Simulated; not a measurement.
# Y3Ag3Mg3, a composed functional: a self-consistent calculation at fixed positions

Program: an electronic-structure code (development build), plane waves with its own PAW datasets. The cell is strained, with displaced atoms. It was generated, and needn't be a real material.

## Input

Lengths are in Å, energies in eV and positions fractional. Keys for the starting density, mixing and convergence are left out.

```yaml
crystal:
  lattice:
    - [3.88866, 6.611571, 0.015937]
    - [-3.621383, 6.457258, -0.044697]
    - [0.032751, -0.008969, 4.304664]
  atoms:
    - { symbol: "Y", position: [0.56053, 0.44889, 0.510928] }
    - { symbol: "Y", position: [0.367534, 0.030568, 0.492544] }
    - { symbol: "Y", position: [0.017467, 0.552033, 0.4806] }
    - { symbol: Ag, position: [0.32906, 0.312326, 0.986615] }
    - { symbol: Ag, position: [0.654891, 0.700961, 0.008836] }
    - { symbol: Ag, position: [0.020133, 0.988809, 0.551057] }
    - { symbol: Mg, position: [0.247328, 0.697518, 0.013288] }
    - { symbol: Mg, position: [0.726299, 0.011141, 0.972555] }
    - { symbol: Mg, position: [0.974592, 0.252068, 0.037367] }
kpoints:
  mp_grid: { grid: [3, 3, 4], shift: [0.0, 0.5, 0.0] }
magnetization:
  spin_polarized: false
scf:
  occupations: { method: fermi_dirac }
  lower_state_search: "off"
hamiltonian:
  pseudopotentials: { kind: paw }
  xc: { exchange: rpw86, correlation: pbe }
basis:
  ecutwfc: 420
```

## Result

- Free energy: -40373.8358 eV per cell, -4485.9818 eV per atom (its zero depends on the PAW datasets)
- Energy extrapolated to zero smearing: -40373.7120 eV per cell
- Valence electrons: 120
- k-points at the start of the run: 19
- Spin: not polarised

Electrons near each atom are the smooth valence density's integral over a sphere (radii in Å: Y 1.40, Ag 1.40, Mg 1.40). The spheres may overlap, only waves up to 11 Å⁻¹ are summed, and the values aren't ionic charges.

| Atom | Electrons |
|---|---|
| Y 1 | 8.79 |
| Y 2 | 8.87 |
| Y 3 | 8.83 |
| Ag 4 | 18.29 |
| Ag 5 | 18.15 |
| Ag 6 | 18.14 |
| Mg 7 | 9.07 |
| Mg 8 | 8.99 |
| Mg 9 | 9.03 |

Long-wave Fourier components of the smooth valence density, as its integral over the cell times exp(-iG·r), in electrons:

| h k l | d, Å | Re | Im |
|---|---|---|---|
| 1 0 0 | 6.625 | 1.43 | -6.14 |
| 1 1 0 | 6.530 | -1.61 | -0.13 |
| 0 1 0 | 6.395 | 3.11 | -1.10 |
| 0 0 1 | 4.304 | 18.5 | 3.39 |
| 2 1 0 | 3.835 | 29.9 | -4.77 |
| 1 -1 0 | 3.752 | 27.3 | 6.40 |
| 1 2 0 | 3.700 | 21.6 | 3.20 |
| 1 0 1 | 3.629 | -17.8 | 6.45 |
| 1 1 -1 | 3.602 | -15.0 | 0.18 |
| 0 1 -1 | 3.597 | -13.2 | -5.92 |
| 1 0 -1 | 3.591 | -18.0 | 3.65 |
| 1 1 1 | 3.586 | -22.9 | 9.38 |
| 0 1 1 | 3.545 | -11.6 | 5.71 |
| 2 0 0 | 3.313 | 2.53 | -4.21 |

This state isn't known to be the ground state.
